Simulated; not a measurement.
# Ag4O4, a composed functional: a self-consistent calculation at fixed positions

Program: an electronic-structure code (development build), plane waves with its own PAW datasets. The cell matches entry 9008962 of the Crystallography Open Database, at 1.024 times its volume per atom.

## Input

Lengths are in Å, energies in eV and positions fractional. Keys for the starting density, mixing and convergence are left out.

```yaml
crystal:
  lattice:
    - [5.897954, 0.0, 0.0]
    - [0.0, 3.505312, 0.0]
    - [-1.665356, 0.0, 5.281824]
  atoms:
    - { symbol: Ag, position: [0.0, 0.0, 0.0] }
    - { symbol: Ag, position: [0.0, 0.5, 0.5] }
    - { symbol: Ag, position: [0.5, 0.0, 0.5] }
    - { symbol: Ag, position: [0.5, 0.5, 0.0] }
    - { symbol: O, position: [0.295, 0.35, 0.23] }
    - { symbol: O, position: [0.705, 0.85, 0.27] }
    - { symbol: O, position: [0.705, 0.65, 0.77] }
    - { symbol: O, position: [0.295, 0.15, 0.73] }
kpoints:
  mp_grid: { grid: [3, 5, 4], shift: [0.0, 0.5, 0.5] }
magnetization:
  spin_polarized: false
scf:
  occupations: { method: fermi_dirac }
  lower_state_search: "off"
hamiltonian:
  pseudopotentials: { kind: paw }
  xc: { exchange: { rpw86: 0.5, b88: 0.5 }, correlation: pbe }
basis:
  ecutwfc: 420
```

## Result

- Free energy: -32765.0815 eV per cell, -4095.6352 eV per atom (its zero depends on the PAW datasets)
- Energy extrapolated to zero smearing: -32765.0623 eV per cell
- Valence electrons: 100
- k-points at the start of the run: 18
- Spin: not polarised

Electrons near each atom are the smooth valence density's integral over a sphere (radii in Å: Ag 1.40, O 0.95). The spheres may overlap, only waves up to 11 Å⁻¹ are summed, and the values aren't ionic charges.

| Atom | Electrons |
|---|---|
| Ag 1 | 17.93 |
| Ag 2 | 17.93 |
| Ag 3 | 18.34 |
| Ag 4 | 18.34 |
| O 5 | 5.56 |
| O 6 | 5.56 |
| O 7 | 5.56 |
| O 8 | 5.56 |

Long-wave Fourier components of the smooth valence density, as its integral over the cell times exp(-iG·r), in electrons:

| h k l | d, Å | Re | Im |
|---|---|---|---|
| 1 0 0 | 5.625 | -6.01 | 0.00 |
| 1 1 0 | 2.975 | -13.5 | 0.00 |
| 1 -1 0 | 2.975 | 13.5 | 0.00 |
| 0 1 1 | 2.921 | -0.96 | 0.00 |
| 0 1 -1 | 2.921 | -0.96 | 0.00 |
| 2 0 0 | 2.812 | 33.6 | 0.00 |
| 1 1 -1 | 2.789 | 38.4 | 0.00 |
| 1 -1 -1 | 2.789 | 38.4 | 0.00 |
| 1 0 -2 | 2.727 | 8.46 | 0.00 |
| 0 0 2 | 2.641 | 29.9 | 0.00 |
| 1 1 1 | 2.432 | 50.9 | 0.00 |
| 1 -1 1 | 2.432 | 50.9 | 0.00 |
| 2 0 -2 | 2.301 | 49.7 | 0.00 |
| 2 1 -1 | 2.219 | 5.18 | 0.00 |

This state isn't known to be the ground state.
